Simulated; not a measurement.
# K2H8Ga2, a composed functional: a self-consistent calculation at fixed positions

Program: an electronic-structure code (development build), plane waves with its own PAW datasets. The cell is a known structure type with other elements put in, at an estimated volume. It was generated, and needn't be a real material.

## Input

Lengths are in Å, energies in eV and positions fractional. Keys for the starting density, mixing and convergence are left out.

```yaml
crystal:
  lattice:
    - [4.946704, 0.0, 0.0]
    - [0.0, 4.946704, 0.0]
    - [0.0, 0.0, 6.939812]
  atoms:
    - { symbol: K, position: [0.75, 0.25, 0.25] }
    - { symbol: K, position: [0.25, 0.75, 0.75] }
    - { symbol: H, position: [0.25, 0.54, 0.144] }
    - { symbol: H, position: [0.96, 0.25, 0.644] }
    - { symbol: H, position: [0.25, 0.96, 0.144] }
    - { symbol: H, position: [0.54, 0.25, 0.644] }
    - { symbol: H, position: [0.75, 0.46, 0.856] }
    - { symbol: H, position: [0.46, 0.75, 0.356] }
    - { symbol: H, position: [0.75, 0.04, 0.856] }
    - { symbol: H, position: [0.04, 0.75, 0.356] }
    - { symbol: Ga, position: [0.75, 0.25, 0.75] }
    - { symbol: Ga, position: [0.25, 0.75, 0.25] }
kpoints:
  mp_grid: { grid: [4, 4, 3], shift: [0.0, 0.0, 0.0] }
magnetization:
  spin_polarized: false
scf:
  occupations: { method: fermi_dirac }
  lower_state_search: "off"
hamiltonian:
  pseudopotentials: { kind: paw }
  xc: { exchange: { b88: 0.84, rpw86: 0.16 }, correlation: lyp }
basis:
  ecutwfc: 420
```

## Result

- Free energy: -10805.2949 eV per cell, -900.4412 eV per atom (its zero depends on the PAW datasets)
- Energy extrapolated to zero smearing: -10805.2949 eV per cell
- Valence electrons: 52
- k-points at the start of the run: 12
- Spin: not polarised

Electrons near each atom are the smooth valence density's integral over a sphere (radii in Å: K 1.40, H 0.66, Ga 1.40). The spheres may overlap, only waves up to 11 Å⁻¹ are summed, and the values aren't ionic charges.

| Atom | Electrons |
|---|---|
| K 1 | 7.78 |
| K 2 | 7.78 |
| H 3 | 0.90 |
| H 4 | 0.90 |
| H 5 | 0.90 |
| H 6 | 0.90 |
| H 7 | 0.90 |
| H 8 | 0.90 |
| H 9 | 0.90 |
| H 10 | 0.90 |
| Ga 11 | 14.01 |
| Ga 12 | 14.01 |

Long-wave Fourier components of the smooth valence density, as the integral over the cell of the density times exp(-iG·r), in electrons:

| h k l | d, Å | Re | Im |
|---|---|---|---|
| 0 1 1 | 4.028 | 11.9 | 0.00 |
| 0 1 -1 | 4.028 | -11.9 | 0.00 |
| 1 0 1 | 4.028 | -11.9 | 0.00 |
| 1 0 -1 | 4.028 | 11.9 | 0.00 |
| 1 1 0 | 3.498 | 32.7 | 0.00 |
| 1 -1 0 | 3.498 | -32.7 | 0.00 |
| 0 0 2 | 3.470 | -32.5 | 0.00 |
| 0 1 2 | 2.841 | -2.29 | 0.00 |
| 0 1 -2 | 2.841 | 2.29 | 0.00 |
| 1 0 2 | 2.841 | -2.29 | 0.00 |
| 1 0 -2 | 2.841 | 2.29 | 0.00 |
| 0 2 0 | 2.473 | -24.6 | 0.00 |
| 2 0 0 | 2.473 | -24.6 | 0.00 |
| 1 1 2 | 2.463 | -24.5 | 0.00 |

This state isn't known to be the ground state.
